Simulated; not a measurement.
# PdI5Cu, PBE with spin-orbit coupling: a self-consistent calculation at fixed positions

Program: an electronic-structure code (development build), plane waves with its own PAW datasets. The cell is a known structure type with other elements put in, then strained and with its atoms displaced. It was generated, and needn't be a real material.

## Input

Lengths are in Å, energies in eV and positions fractional. Keys for the starting density, mixing and convergence are left out.

```yaml
crystal:
  lattice:
    - [7.964786, -0.110786, 0.093387]
    - [-0.053383, 7.074684, 0.076652]
    - [-0.731951, -1.523049, 4.918343]
  atoms:
    - { symbol: Pd, position: [0.028834, 0.009205, 0.018262] }
    - { symbol: I, position: [0.131489, 0.279453, 0.806163] }
    - { symbol: I, position: [0.878078, 0.689508, 0.169428] }
    - { symbol: I, position: [0.459651, 0.57097, 0.514626] }
    - { symbol: I, position: [0.700225, 0.172661, 0.888] }
    - { symbol: I, position: [0.318353, 0.848401, 0.152986] }
    - { symbol: Cu, position: [0.504634, 0.444831, 0.965843] }
kpoints:
  mp_grid: { grid: [3, 3, 4], shift: [0.5, 0.0, 0.5] }
magnetization:
  noncollinear: true
  spin_orbit: true
scf:
  occupations: { method: fermi_dirac }
hamiltonian:
  pseudopotentials: { kind: paw_fr }
  xc: pbe
basis:
  ecutwfc: 420
```

## Result

- Free energy: -51179.7802 eV per cell, -7311.3972 eV per atom (its zero depends on the PAW datasets)
- Energy extrapolated to zero smearing: -51179.6520 eV per cell
- Valence electrons: 122
- k-points at the start of the run: 18
- Spin: spinor wavefunctions, with every site's spin moment under 0.01 μB

Electrons near each atom are the smooth valence density's integral over a sphere (radii in Å: Pd 1.40, I 1.40, Cu 1.40). The spheres may overlap, only waves up to 11 Å⁻¹ are summed, and the values aren't ionic charges.

| Atom | Electrons |
|---|---|
| Pd 1 | 17.05 |
| I 2 | 15.01 |
| I 3 | 14.97 |
| I 4 | 15.01 |
| I 5 | 15.05 |
| I 6 | 14.99 |
| Cu 7 | 18.22 |

Long-wave Fourier components of the smooth valence density, as its integral over the cell times exp(-iG·r), in electrons:

| h k l | d, Å | Re | Im |
|---|---|---|---|
| 1 0 0 | 7.889 | -6.16 | -6.34 |
| 0 1 0 | 6.777 | -6.62 | -2.37 |
| 1 -1 0 | 5.299 | 28.0 | -1.20 |
| 1 1 0 | 4.996 | 36.5 | -4.52 |
| 0 0 1 | 4.943 | 47.4 | 1.66 |
| 0 1 -1 | 4.683 | -23.0 | -7.03 |
| 1 0 -1 | 4.474 | 13.1 | 9.32 |
| 1 1 -1 | 4.194 | 22.5 | 1.45 |
| 1 0 1 | 3.952 | 10.1 | 0.29 |
| 2 0 0 | 3.945 | 21.0 | 2.17 |
| 1 -1 1 | 3.879 | -14.3 | -9.69 |
| 0 1 1 | 3.540 | 48.5 | -17.7 |
| 2 -1 0 | 3.501 | 17.5 | -10.8 |
| 1 -1 -1 | 3.398 | 27.5 | -22.6 |

This state isn't known to be the ground state.
